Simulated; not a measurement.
# Ba3Bi3Na3, a composed functional: a self-consistent calculation at fixed positions

Program: an electronic-structure code (development build), plane waves with its own PAW datasets. The cell is strained, with displaced atoms. It was generated, and needn't be a real material.

## Input

Lengths are in Å, energies in eV and positions fractional. Keys for the starting density, mixing and convergence are left out.

```yaml
crystal:
  lattice:
    - [4.125807, 7.324302, 0.304605]
    - [-4.677952, 7.643083, -0.085568]
    - [0.231216, 0.074941, 5.075927]
  atoms:
    - { symbol: Ba, position: [0.414795, 0.587532, 0.001089] }
    - { symbol: Ba, position: [0.575296, 0.015013, 0.983857] }
    - { symbol: Ba, position: [0.976769, 0.429854, 0.024761] }
    - { symbol: Bi, position: [0.973526, 0.005239, 0.039944] }
    - { symbol: Na, position: [0.238892, 0.023066, 0.51169] }
    - { symbol: Na, position: [0.009812, 0.760334, 0.466724] }
    - { symbol: Na, position: [0.761345, 0.236787, 0.511366] }
    - { symbol: Bi, position: [0.65754, 0.656791, 0.456573] }
    - { symbol: Bi, position: [0.324842, 0.342283, 0.518927] }
kpoints:
  mp_grid: { grid: [2, 1, 2], shift: [0, 0, 0] }
magnetization:
  spin_polarized: false
scf:
  occupations: { method: cold, width: 0.0458 }
hamiltonian:
  pseudopotentials: { kind: paw }
  xc:
    exchange: pbe
    correlation: pbe
    exx: { coeff: 0.303, omega: 0.148 }
basis:
  ecutwfc: 420
```

## Result

The hybrid ran on the mesh above. Its free energy and density were then corrected to a 3×3×4 mesh, by adding the change that a PBE run showed between the two meshes.

- Free energy: -59536.9409 eV per cell, -6615.2157 eV per atom (its zero depends on the PAW datasets)
- Valence electrons: 102
- k-points at the start of the run: 4
- Spin: not polarised

Electrons near each atom are the smooth valence density's integral over a sphere (radii in Å: Ba 1.40, Bi 1.40, Na 1.40). The spheres may overlap, only waves up to 11 Å⁻¹ are summed, and the values aren't ionic charges.

| Atom | Electrons |
|---|---|
| Ba 1 | 7.34 |
| Ba 2 | 7.33 |
| Ba 3 | 7.36 |
| Bi 4 | 12.97 |
| Na 5 | 8.25 |
| Na 6 | 8.26 |
| Na 7 | 8.29 |
| Bi 8 | 13.01 |
| Bi 9 | 12.97 |

Long-wave Fourier components of the smooth valence density, as the integral over the cell of the density times exp(-iG·r), in electrons:

| h k l | d, Å | Re | Im |
|---|---|---|---|
| 0 1 0 | 7.815 | 1.92 | -1.69 |
| 1 1 0 | 7.466 | 4.69 | 0.90 |
| 1 0 0 | 7.319 | 3.19 | 1.68 |
| 0 0 1 | 5.059 | -15.9 | -5.66 |
| 1 2 0 | 4.474 | 18.6 | 0.61 |
| 1 -1 0 | 4.379 | 19.1 | -1.62 |
| 0 1 -1 | 4.375 | 4.42 | 1.13 |
| 1 0 1 | 4.355 | 12.5 | -0.89 |
| 1 1 1 | 4.256 | 6.23 | -0.07 |
| 2 1 0 | 4.194 | 19.8 | 9.37 |
| 0 1 1 | 4.129 | 14.4 | 1.26 |
| 1 1 -1 | 4.122 | 10.1 | 3.21 |
| 1 0 -1 | 3.991 | 4.09 | 7.56 |
| 0 2 0 | 3.908 | 5.08 | -4.62 |

This state isn't known to be the ground state.
